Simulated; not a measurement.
# Ba2Re, PBE with spin-orbit coupling: a self-consistent calculation at fixed positions

Program: an electronic-structure code (development build), plane waves with its own PAW datasets. The cell is a known structure type with other elements put in, at an estimated volume. It was generated, and needn't be a real material.

## Input

Lengths are in Å, energies in eV and positions fractional. Keys for the starting density, mixing and convergence are left out.

```yaml
crystal:
  lattice:
    - [2.022311, 3.50274, 0.0]
    - [-2.022311, 3.50274, 0.0]
    - [-2.022311, 1.167577, 7.458925]
  atoms:
    - { symbol: Ba, position: [0.2669, 0.4662, 0.8007] }
    - { symbol: Ba, position: [0.7331, 0.5338, 0.1993] }
    - { symbol: Re, position: [0.0, 0.0, 0.0] }
kpoints:
  mp_grid: { grid: [5, 5, 3], shift: [0.0, 0.5, 0.5] }
magnetization:
  noncollinear: true
  spin_orbit: true
scf:
  occupations: { method: fermi_dirac }
hamiltonian:
  pseudopotentials: { kind: paw_fr }
  xc: pbe
basis:
  ecutwfc: 420
```

## Result

- Free energy: -22798.1218 eV per cell, -7599.3739 eV per atom (its zero depends on the PAW datasets)
- Energy extrapolated to zero smearing: -22798.0507 eV per cell
- Valence electrons: 35
- k-points at the start of the run: 24
- Spin: spinor wavefunctions, with every site's spin moment under 0.01 μB

Electrons near each atom are the smooth valence density's integral over a sphere (radii in Å: Ba 1.40, Re 1.40). The spheres may overlap, only waves up to 11 Å⁻¹ are summed, and the values aren't ionic charges.

| Atom | Electrons |
|---|---|
| Ba 1 | 7.70 |
| Ba 2 | 7.70 |
| Re 3 | 14.02 |

Long-wave Fourier components of the smooth valence density, as its integral over the cell times exp(-iG·r), in electrons:

| h k l | d, Å | Re | Im |
|---|---|---|---|
| 0 0 1 | 7.459 | 18.9 | 0.00 |
| 0 0 2 | 3.729 | 2.34 | 0.00 |
| 1 1 0 | 3.461 | 8.68 | 0.00 |
| 0 1 1 | 3.461 | 8.68 | 0.00 |
| 1 0 0 | 3.461 | 8.68 | 0.00 |
| 1 1 1 | 3.343 | 1.22 | 0.00 |
| 0 1 0 | 3.343 | 1.21 | 0.00 |
| 1 0 -1 | 3.343 | 1.22 | 0.00 |
| 1 1 -1 | 2.969 | 14.4 | 0.00 |
| 0 1 2 | 2.969 | 14.4 | 0.00 |
| 1 0 1 | 2.969 | 14.4 | 0.00 |
| 0 1 -1 | 2.758 | 4.69 | 0.00 |
| 1 0 -2 | 2.758 | 4.69 | 0.00 |
| 1 1 2 | 2.758 | 4.69 | 0.00 |

This state isn't known to be the ground state.
